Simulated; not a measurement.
# O6PbHg2, PBE: a self-consistent calculation at fixed positions

Program: an electronic-structure code (development build), plane waves with its own PAW datasets. The cell is a known structure type with other elements put in, at an estimated volume. It was generated, and needn't be a real material.

## Input

Lengths are in Å, energies in eV and positions fractional. Keys for the starting density, mixing and convergence are left out.

```yaml
crystal:
  lattice:
    - [2.621204, 4.540055, 0.0]
    - [-2.621204, 4.540055, 0.0]
    - [0.0, 0.0, 5.320146]
  atoms:
    - { symbol: O, position: [0.37952, 0.62048, 0.29531] }
    - { symbol: O, position: [0.0, 0.37952, 0.29531] }
    - { symbol: O, position: [0.62048, 0.0, 0.29531] }
    - { symbol: O, position: [0.0, 0.62048, 0.70469] }
    - { symbol: O, position: [0.62048, 0.37952, 0.70469] }
    - { symbol: O, position: [0.37952, 0.0, 0.70469] }
    - { symbol: Pb, position: [0.0, 0.0, 0.0] }
    - { symbol: Hg, position: [0.3333, 0.3334, 0.5] }
    - { symbol: Hg, position: [0.6667, 0.6666, 0.5] }
kpoints:
  mp_grid: { grid: [4, 4, 4], shift: [0.0, 0.0, 0.5] }
magnetization:
  spin_polarized: false
scf:
  occupations: { method: gaussian, width: 0.0233 }
  lower_state_search: "off"
hamiltonian:
  pseudopotentials: { kind: paw }
  xc: pbe
basis:
  ecutwfc: 420
```

## Result

- Free energy: -42919.2616 eV per cell, -4768.8068 eV per atom (its zero depends on the PAW datasets)
- Energy extrapolated to zero smearing: -42919.2607 eV per cell
- Valence electrons: 90
- k-points at the start of the run: 20
- Spin: not polarised

Electrons near each atom are the smooth valence density's integral over a sphere (radii in Å: O 0.95, Pb 1.40, Hg 1.40). The spheres may overlap, only waves up to 11 Å⁻¹ are summed, and the values aren't ionic charges.

| Atom | Electrons |
|---|---|
| O 1 | 5.66 |
| O 2 | 5.66 |
| O 3 | 5.66 |
| O 4 | 5.66 |
| O 5 | 5.66 |
| O 6 | 5.66 |
| Pb 7 | 11.75 |
| Hg 8 | 19.67 |
| Hg 9 | 19.67 |

Long-wave Fourier components of the smooth valence density, as its integral over the cell times exp(-iG·r), in electrons:

| h k l | d, Å | Re | Im |
|---|---|---|---|
| 0 0 1 | 5.320 | -31.7 | 0.00 |
| 0 1 0 | 4.540 | -10.4 | 0.00 |
| 1 1 0 | 4.540 | -10.3 | 0.00 |
| 1 0 0 | 4.540 | -10.3 | 0.00 |
| 0 1 1 | 3.454 | 23.2 | 0.00 |
| 0 1 -1 | 3.454 | 23.2 | 0.00 |
| 1 0 1 | 3.454 | 23.2 | 0.00 |
| 1 0 -1 | 3.454 | 23.2 | 0.00 |
| 1 1 1 | 3.454 | 23.2 | 0.00 |
| 1 1 -1 | 3.454 | 23.2 | 0.00 |
| 0 0 2 | 2.660 | 8.16 | 0.00 |
| 1 2 0 | 2.621 | 16.9 | 0.00 |
| 1 -1 0 | 2.621 | 16.9 | 0.00 |
| 2 1 0 | 2.621 | 16.9 | 0.00 |

This state isn't known to be the ground state.
